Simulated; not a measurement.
# TaSnAg2S4, r2SCAN: a self-consistent calculation at fixed positions

Program: an electronic-structure code (development build), plane waves with its own PAW datasets. The cell is a known structure type with other elements put in, at an estimated volume. It was generated, and needn't be a real material.

## Input

Lengths are in Å, energies in eV and positions fractional. Keys for the starting density, mixing and convergence are left out.

```yaml
crystal:
  lattice:
    - [0.0, 5.892942, 0.0]
    - [5.892942, 0.0, 0.0]
    - [2.946471, 2.946471, -5.626015]
  atoms:
    - { symbol: Ta, position: [0.0, 0.0, 0.0] }
    - { symbol: Sn, position: [0.5, 0.5, 0.0] }
    - { symbol: Ag, position: [0.25, 0.75, 0.5] }
    - { symbol: Ag, position: [0.75, 0.25, 0.5] }
    - { symbol: S, position: [0.377, 0.377, 0.736] }
    - { symbol: S, position: [0.623, 0.113, 0.264] }
    - { symbol: S, position: [0.887, 0.887, 0.736] }
    - { symbol: S, position: [0.113, 0.623, 0.264] }
kpoints:
  mp_grid: { grid: [4, 4, 3], shift: [0.5, 0.5, 0.0] }
magnetization:
  spin_polarized: false
scf:
  occupations: { method: fermi_dirac }
  lower_state_search: "off"
hamiltonian:
  pseudopotentials: { kind: paw }
  xc: r2scan
basis:
  ecutwfc: 500
```

## Result

- Free energy: -34816.0129 eV per cell, -4352.0016 eV per atom (its zero depends on the PAW datasets)
- Energy extrapolated to zero smearing: -34815.9471 eV per cell
- Valence electrons: 89
- k-points at the start of the run: 16
- Spin: not polarised

Electrons near each atom are the smooth valence density's integral over a sphere (radii in Å: Ta 1.40, Sn 1.40, Ag 1.40, S 1.32). The spheres may overlap, only waves up to 11 Å⁻¹ are summed, and the values aren't ionic charges.

| Atom | Electrons |
|---|---|
| Ta 1 | 10.92 |
| Sn 2 | 12.20 |
| Ag 3 | 18.16 |
| Ag 4 | 18.16 |
| S 5 | 5.42 |
| S 6 | 5.42 |
| S 7 | 5.42 |
| S 8 | 5.42 |

Long-wave Fourier components of the smooth valence density, as its integral over the cell times exp(-iG·r), in electrons:

| h k l | d, Å | Re | Im |
|---|---|---|---|
| 0 0 1 | 5.626 | -13.2 | 0.00 |
| 0 1 0 | 5.220 | -0.89 | 0.00 |
| 0 1 1 | 5.220 | -0.89 | 0.00 |
| 1 0 0 | 5.220 | -0.89 | 0.00 |
| 1 0 1 | 5.220 | -0.89 | 0.00 |
| 1 1 1 | 4.167 | -11.4 | 0.00 |
| 1 -1 0 | 4.167 | -11.4 | 0.00 |
| 1 1 0 | 3.349 | 43.2 | 12.5 |
| 1 1 2 | 3.349 | 43.2 | -12.5 |
| 1 -1 1 | 3.349 | 43.2 | 12.5 |
| 1 -1 -1 | 3.349 | 43.2 | -12.5 |
| 0 1 2 | 3.164 | -1.99 | 0.00 |
| 0 1 -1 | 3.164 | -1.99 | 0.00 |
| 1 0 2 | 3.164 | -1.99 | 0.00 |

This state isn't known to be the ground state.
